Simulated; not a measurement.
# Sb2Na, PBE: a self-consistent calculation at fixed positions

Program: an electronic-structure code (development build), plane waves with its own PAW datasets. The cell is a known structure type with other elements put in, then strained and with its atoms displaced. It was generated, and needn't be a real material.

## Input

Lengths are in Å, energies in eV and positions fractional. Keys for the starting density, mixing and convergence are left out.

```yaml
crystal:
  lattice:
    - [2.450008, 4.242897, -6.1e-05]
    - [-2.446382, 4.240804, -0.001541]
    - [0.000951, -0.000594, 3.144007]
  atoms:
    - { symbol: Sb, position: [0.36899, 0.325053, 0.62183] }
    - { symbol: Sb, position: [0.638261, 0.690225, 0.469348] }
    - { symbol: Na, position: [0.007969, 0.032023, 0.932963] }
kpoints:
  mp_grid: { grid: [4, 4, 6], shift: [0.0, 0.0, 0.5] }
magnetization:
  spin_polarized: false
scf:
  occupations: { method: fermi_dirac }
  lower_state_search: "off"
hamiltonian:
  pseudopotentials: { kind: paw }
  xc: pbe
basis:
  ecutwfc: 420
```

## Result

- Free energy: -14454.5925 eV per cell, -4818.1975 eV per atom (its zero depends on the PAW datasets)
- Energy extrapolated to zero smearing: -14454.5748 eV per cell
- Valence electrons: 39
- k-points at the start of the run: 48
- Spin: not polarised

Electrons near each atom are the smooth valence density's integral over a sphere (radii in Å: Sb 1.40, Na 1.40). The spheres may overlap, only waves up to 11 Å⁻¹ are summed, and the values aren't ionic charges.

| Atom | Electrons |
|---|---|
| Sb 1 | 13.26 |
| Sb 2 | 13.25 |
| Na 3 | 8.46 |

Long-wave Fourier components of the smooth valence density, as its integral over the cell times exp(-iG·r), in electrons:

| h k l | d, Å | Re | Im |
|---|---|---|---|
| 1 0 0 | 4.242 | -7.40 | -0.04 |
| 1 1 0 | 4.242 | -1.92 | -1.22 |
| 0 1 0 | 4.239 | -1.87 | -1.06 |
| 0 0 1 | 3.144 | -9.54 | 7.42 |
| 1 0 1 | 2.526 | 19.2 | -2.07 |
| 1 1 -1 | 2.526 | 16.4 | -1.29 |
| 0 1 -1 | 2.526 | 4.14 | -3.79 |
| 1 0 -1 | 2.526 | 9.01 | -1.83 |
| 1 1 1 | 2.525 | 5.22 | 1.35 |
| 0 1 1 | 2.524 | 17.2 | -2.55 |
| 2 1 0 | 2.450 | 19.7 | -3.09 |
| 1 -1 0 | 2.448 | 19.9 | 1.25 |
| 1 2 0 | 2.448 | 20.1 | -4.38 |
| 2 0 0 | 2.121 | 3.92 | -0.49 |

This state isn't known to be the ground state.
